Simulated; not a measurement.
# Ru3YbB2, PBE: a self-consistent calculation at fixed positions

Program: an electronic-structure code (development build), plane waves with its own PAW datasets. The cell is a known structure type with other elements put in, at an estimated volume. It was generated, and needn't be a real material.

## Input

Lengths are in Å, energies in eV and positions fractional. Keys for the starting density, mixing and convergence are left out.

```yaml
crystal:
  lattice:
    - [5.192807, 0.0, 0.0]
    - [-2.596403, 4.497106, 0.0]
    - [0.0, 0.0, 3.145893]
  atoms:
    - { symbol: Ru, position: [0.5, 0.0, 0.5] }
    - { symbol: Ru, position: [0.5, 0.5, 0.5] }
    - { symbol: Ru, position: [0.0, 0.5, 0.5] }
    - { symbol: Yb, position: [0.0, 0.0, 0.0] }
    - { symbol: B, position: [0.3333, 0.6667, 0.0] }
    - { symbol: B, position: [0.6666, 0.3333, 0.0] }
kpoints:
  mp_grid: { grid: [4, 4, 6], shift: [0.0, 0.0, 0.0] }
magnetization:
  spin_polarized: false
scf:
  occupations: { method: tetrahedron }
  lower_state_search: "off"
hamiltonian:
  pseudopotentials: { kind: paw }
  xc: pbe
basis:
  ecutwfc: 420
```

## Result

- Free energy: -31744.2410 eV per cell, -5290.7068 eV per atom (its zero depends on the PAW datasets)
- Valence electrons: 78
- k-points at the start of the run: 28
- Spin: not polarised

Electrons near each atom are the smooth valence density's integral over a sphere (radii in Å: Ru 1.40, Yb 1.40, B 1.15). The spheres may overlap, only waves up to 11 Å⁻¹ are summed, and the values aren't ionic charges.

| Atom | Electrons |
|---|---|
| Ru 1 | 15.74 |
| Ru 2 | 15.74 |
| Ru 3 | 15.74 |
| Yb 4 | 22.23 |
| B 5 | 3.26 |
| B 6 | 3.26 |

Long-wave Fourier components of the smooth valence density, as its integral over the cell times exp(-iG·r), in electrons:

| h k l | d, Å | Re | Im |
|---|---|---|---|
| 0 1 0 | 4.497 | 5.10 | 0.00 |
| 1 -1 0 | 4.497 | 5.10 | 0.00 |
| 1 0 0 | 4.497 | 5.10 | 0.00 |
| 0 0 1 | 3.146 | -10.3 | 0.00 |
| 1 -2 0 | 2.596 | 8.56 | 0.00 |
| 1 1 0 | 2.596 | 8.56 | 0.00 |
| 2 -1 0 | 2.596 | 8.56 | 0.00 |
| 0 1 1 | 2.578 | 22.0 | 0.00 |
| 0 1 -1 | 2.578 | 22.0 | 0.00 |
| 1 0 1 | 2.578 | 22.0 | 0.00 |
| 1 0 -1 | 2.578 | 22.0 | 0.00 |
| 1 -1 1 | 2.578 | 22.0 | 0.00 |
| 1 -1 -1 | 2.578 | 22.0 | 0.00 |
| 0 2 0 | 2.249 | 33.2 | 0.00 |

This state isn't known to be the ground state.
